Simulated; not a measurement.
# CoS4Ni2Ge, LDA with spin-orbit coupling: a self-consistent calculation at fixed positions

Program: an electronic-structure code (development build), plane waves with its own PAW datasets. The cell is a known structure type with other elements put in, at an estimated volume. It was generated, and needn't be a real material.

## Input

Lengths are in Å, energies in eV and positions fractional. Keys for the starting density, mixing and convergence are left out.

```yaml
crystal:
  lattice:
    - [0.0, 5.184087, 0.0]
    - [5.184087, 0.0, 0.0]
    - [2.592043, 2.592043, -5.125107]
  atoms:
    - { symbol: Co, position: [0.0, 0.0, 0.0] }
    - { symbol: S, position: [0.387, 0.387, 0.736] }
    - { symbol: S, position: [0.613, 0.123, 0.264] }
    - { symbol: S, position: [0.877, 0.877, 0.736] }
    - { symbol: S, position: [0.123, 0.613, 0.264] }
    - { symbol: Ni, position: [0.75, 0.25, 0.5] }
    - { symbol: Ni, position: [0.25, 0.75, 0.5] }
    - { symbol: Ge, position: [0.5, 0.5, 0.0] }
kpoints:
  mp_grid: { grid: [4, 4, 4], shift: [0.0, 0.0, 0.0] }
magnetization:
  noncollinear: true
  spin_orbit: true
scf:
  occupations: { method: fermi_dirac }
hamiltonian:
  pseudopotentials: { kind: paw_fr }
  xc: lda
basis:
  ecutwfc: 420
```

## Result

- Free energy: -24306.6909 eV per cell, -3038.3364 eV per atom (its zero depends on the PAW datasets)
- Energy extrapolated to zero smearing: -24306.5524 eV per cell
- Valence electrons: 91
- k-points at the start of the run: 13
- Spin: spinor wavefunctions, with every site's spin moment under 0.01 μB

Electrons near each atom are the smooth valence density's integral over a sphere (radii in Å: Co 1.39, S 1.32, Ni 1.38, Ge 1.40). The spheres may overlap, only waves up to 11 Å⁻¹ are summed, and the values aren't ionic charges.

| Atom | Electrons |
|---|---|
| Co 1 | 16.62 |
| S 2 | 5.55 |
| S 3 | 5.55 |
| S 4 | 5.55 |
| S 5 | 5.55 |
| Ni 6 | 18.02 |
| Ni 7 | 18.02 |
| Ge 8 | 13.29 |

Long-wave Fourier components of the smooth valence density, as its integral over the cell times exp(-iG·r), in electrons:

| h k l | d, Å | Re | Im |
|---|---|---|---|
| 0 0 1 | 5.125 | -6.83 | 0.00 |
| 0 1 0 | 4.626 | 2.86 | 0.00 |
| 1 0 0 | 4.626 | 2.86 | 0.00 |
| 0 1 1 | 4.626 | 2.86 | 0.00 |
| 1 0 1 | 4.626 | 2.86 | 0.00 |
| 1 1 1 | 3.666 | -5.24 | 0.00 |
| 1 -1 0 | 3.666 | -5.24 | 0.00 |
| 1 1 0 | 2.982 | 49.2 | 10.1 |
| 1 1 2 | 2.982 | 49.2 | -10.1 |
| 1 -1 1 | 2.982 | 49.2 | 10.1 |
| 1 -1 -1 | 2.982 | 49.2 | -10.1 |
| 0 1 2 | 2.853 | 3.19 | 0.00 |
| 0 1 -1 | 2.853 | 3.19 | 0.00 |
| 1 0 2 | 2.853 | 3.19 | 0.00 |

A later search on this cell and these settings reached a state 19 meV per atom lower, so the state above isn't the ground state.
